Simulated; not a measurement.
# CmAs, r2SCAN: a self-consistent calculation at fixed positions

Program: an electronic-structure code (development build), plane waves with its own PAW datasets. The cell is disordered. It was generated, and needn't be a real material.

## Input

Lengths are in Å, energies in eV and positions fractional. Keys for the starting density, mixing and convergence are left out.

```yaml
crystal:
  lattice:
    - [3.99508, -0.649525, 0.304002]
    - [0.32839, 3.389349, 0.950006]
    - [0.491625, 0.169033, 3.842674]
  atoms:
    - { symbol: Cm, position: [0.543266, 0.961891, 0.304306] }
    - { symbol: As, position: [0.976443, 0.543227, 0.774042] }
kpoints:
  mp_grid: { grid: [5, 5, 5], shift: [0.0, 0.5, 0.0] }
magnetization:
  spin_polarized: false
scf:
  occupations: { method: fermi_dirac, width: 0.0203 }
  lower_state_search: standard
hamiltonian:
  pseudopotentials: { kind: paw }
  xc: r2scan
basis:
  ecutwfc: 500
```

## Result

- Free energy: -21060.2214 eV per cell, -10530.1107 eV per atom (its zero depends on the PAW datasets)
- Energy extrapolated to zero smearing: -21060.2192 eV per cell
- Valence electrons: 33
- k-points at the start of the run: 63
- Spin: not polarised

Electrons near each atom are the smooth valence density's integral over a sphere (radii in Å: Cm 1.40, As 1.40). The spheres may overlap, only waves up to 11 Å⁻¹ are summed, and the values aren't ionic charges.

| Atom | Electrons |
|---|---|
| Cm 1 | 15.56 |
| As 2 | 14.24 |

Long-wave Fourier components of the smooth valence density, as its integral over the cell times exp(-iG·r), in electrons:

| h k l | d, Å | Re | Im |
|---|---|---|---|
| 1 0 0 | 3.959 | 0.02 | 5.04 |
| 0 0 1 | 3.586 | -2.09 | 0.48 |
| 0 1 0 | 3.329 | -0.14 | 5.44 |
| 1 0 1 | 3.002 | 5.59 | 18.0 |
| 0 1 1 | 2.989 | -5.16 | -18.9 |
| 1 -1 0 | 2.700 | -16.1 | 0.37 |
| 1 1 1 | 2.484 | 0.46 | -1.18 |
| 1 1 0 | 2.419 | -15.9 | 1.27 |
| 1 0 -1 | 2.410 | 2.95 | -15.4 |
| 1 -1 -1 | 2.297 | -5.55 | -0.04 |
| 0 1 -1 | 2.113 | -2.48 | 12.4 |
| 1 -1 1 | 2.040 | 6.25 | -3.12 |
| 2 0 0 | 1.979 | 11.3 | -0.80 |
| 2 0 1 | 1.918 | -4.95 | 3.43 |

This state isn't known to be the ground state.
